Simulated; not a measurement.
# Fe2Cr4S8, PBE: a self-consistent calculation at fixed positions

Program: an electronic-structure code (development build), plane waves with its own PAW datasets. The cell is strained, with displaced atoms. It was generated, and needn't be a real material.

## Input

Lengths are in Å, energies in eV and positions fractional. Keys for the starting density, mixing and convergence are left out.

```yaml
crystal:
  lattice:
    - [-0.058614, 5.144469, 5.104344]
    - [5.178091, -0.035391, 5.081121]
    - [5.162122, 5.105276, -0.019422]
  atoms:
    - { symbol: Fe, position: [0.969789, 0.002556, 0.028457] }
    - { symbol: Fe, position: [0.254401, 0.250865, 0.244517] }
    - { symbol: Cr, position: [0.649134, 0.629027, 0.618768] }
    - { symbol: Cr, position: [0.151974, 0.622724, 0.589181] }
    - { symbol: Cr, position: [0.618359, 0.646844, 0.111129] }
    - { symbol: Cr, position: [0.634733, 0.121604, 0.649086] }
    - { symbol: S, position: [0.356577, 0.38211, 0.394746] }
    - { symbol: S, position: [0.401441, 0.8377, 0.872429] }
    - { symbol: S, position: [0.392446, 0.367601, 0.860181] }
    - { symbol: S, position: [0.876725, 0.407022, 0.848312] }
    - { symbol: S, position: [0.871588, 0.376494, 0.388381] }
    - { symbol: S, position: [0.865483, 0.864673, 0.867633] }
    - { symbol: S, position: [0.401087, 0.840852, 0.363032] }
    - { symbol: S, position: [0.861583, 0.855113, 0.430731] }
kpoints:
  mp_grid: { grid: [3, 3, 3], shift: [0.0, 0.0, 0.0] }
magnetization:
  spin_polarized: false
scf:
  occupations: { method: fermi_dirac }
  lower_state_search: "off"
hamiltonian:
  pseudopotentials: { kind: paw }
  xc: pbe
basis:
  ecutwfc: 420
```

## Result

- Free energy: -29689.0889 eV per cell, -2120.6492 eV per atom (its zero depends on the PAW datasets)
- Energy extrapolated to zero smearing: -29688.5892 eV per cell
- Valence electrons: 136
- k-points at the start of the run: 14
- Spin: not polarised

Electrons near each atom are the smooth valence density's integral over a sphere (radii in Å: Fe 1.40, Cr 1.40, S 1.32). The spheres may overlap, only waves up to 11 Å⁻¹ are summed, and the values aren't ionic charges.

| Atom | Electrons |
|---|---|
| Fe 1 | 15.28 |
| Fe 2 | 15.59 |
| Cr 3 | 13.35 |
| Cr 4 | 13.31 |
| Cr 5 | 13.23 |
| Cr 6 | 13.17 |
| S 7 | 5.34 |
| S 8 | 5.28 |
| S 9 | 5.31 |
| S 10 | 5.31 |
| S 11 | 5.28 |
| S 12 | 5.35 |
| S 13 | 5.36 |
| S 14 | 5.44 |

Long-wave Fourier components of the smooth valence density, as its integral over the cell times exp(-iG·r), in electrons:

| h k l | d, Å | Re | Im |
|---|---|---|---|
| 1 0 0 | 5.990 | -5.21 | 7.54 |
| 0 1 0 | 5.954 | -4.60 | 6.94 |
| 0 0 1 | 5.930 | -5.21 | 2.90 |
| 1 1 1 | 5.901 | -4.22 | -4.47 |
| 0 1 1 | 5.199 | 5.22 | -2.78 |
| 1 0 1 | 5.142 | -9.09 | 0.41 |
| 1 1 0 | 5.102 | -3.06 | 2.91 |
| 1 -1 0 | 3.683 | 25.2 | 7.42 |
| 1 0 -1 | 3.657 | 24.9 | 6.17 |
| 1 1 2 | 3.630 | 24.1 | -0.09 |
| 1 2 1 | 3.627 | 25.3 | 2.75 |
| 2 1 1 | 3.623 | 24.9 | 2.42 |
| 0 1 -1 | 3.621 | 25.4 | -0.15 |
| 1 -1 -1 | 3.146 | 23.4 | 26.9 |

This state isn't known to be the ground state.
